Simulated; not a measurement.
# Zr2W4, a composed functional: a self-consistent calculation at fixed positions

Program: an electronic-structure code (development build), plane waves with its own PAW datasets. The cell is a known structure type with other elements put in, at an estimated volume. It was generated, and needn't be a real material.

## Input

Lengths are in Å, energies in eV and positions fractional. Keys for the starting density, mixing and convergence are left out.

```yaml
crystal:
  lattice:
    - [0.0, 3.681832, 3.681832]
    - [3.681832, 0.0, 3.681832]
    - [3.681832, 3.681832, 0.0]
  atoms:
    - { symbol: Zr, position: [0.0, 0.0, 0.0] }
    - { symbol: Zr, position: [0.25, 0.25, 0.25] }
    - { symbol: W, position: [0.625, 0.625, 0.625], spin: 1.0 }
    - { symbol: W, position: [0.125, 0.625, 0.625], spin: -1.0 }
    - { symbol: W, position: [0.625, 0.625, 0.125], spin: 1.0 }
    - { symbol: W, position: [0.625, 0.125, 0.625], spin: -1.0 }
kpoints:
  mp_grid: { grid: [3, 3, 3], shift: [0, 0, 0] }
magnetization:
  spin_polarized: true
scf:
  occupations: { method: fermi_dirac }
hamiltonian:
  pseudopotentials: { kind: paw }
  xc: { exchange: pbe, correlation: pbe, exx: { coeff: 0.371 } }
basis:
  ecutwfc: 420
```

## Result

The hybrid ran on the mesh above. Its free energy and density were then corrected to a 4×4×4 mesh, by adding the change that a PBE run showed between the two meshes.

- Free energy: -49903.5182 eV per cell, -8317.2530 eV per atom (its zero depends on the PAW datasets)
- Valence electrons: 80
- k-points at the start of the run: 8
- Spin: collinear
- Total spin moment of the cell: about 0.8 μB

Electrons near each atom are the smooth valence density's integral over a sphere (radii in Å: Zr 1.40, W 1.40). The spheres may overlap, only waves up to 11 Å⁻¹ are summed, and the values aren't ionic charges. The spin moments are the program's own, from other spheres that don't overlap.

| Atom | Electrons | Spin moment, μB |
|---|---|---|
| Zr 1 | 10.12 | 0.04 |
| Zr 2 | 10.12 | 0.04 |
| W 3 | 12.96 | 0.10 |
| W 4 | 12.96 | 0.10 |
| W 5 | 12.96 | 0.10 |
| W 6 | 12.96 | 0.10 |

Long-wave Fourier components of the smooth valence density, as its integral over the cell times exp(-iG·r), in electrons:

| h k l | d, Å | Re | Im |
|---|---|---|---|
| 0 0 1 | 4.251 | -5.95 | 5.95 |
| 0 1 0 | 4.251 | -5.95 | 5.95 |
| 1 0 0 | 4.251 | -5.95 | 5.95 |
| 1 1 1 | 4.251 | -5.95 | -5.95 |
| 0 1 -1 | 2.603 | 9.81 | 0.00 |
| 1 0 -1 | 2.603 | 9.81 | 0.00 |
| 1 1 2 | 2.603 | 9.82 | 0.00 |
| 1 2 1 | 2.603 | 9.81 | 0.00 |
| 1 -1 0 | 2.603 | 9.82 | 0.00 |
| 2 1 1 | 2.603 | 9.81 | 0.00 |
| 0 1 2 | 2.220 | 10.4 | 10.4 |
| 0 2 1 | 2.220 | 10.4 | 10.4 |
| 1 0 2 | 2.220 | 10.4 | 10.4 |
| 1 1 -1 | 2.220 | 10.4 | -10.4 |

This state isn't known to be the ground state.
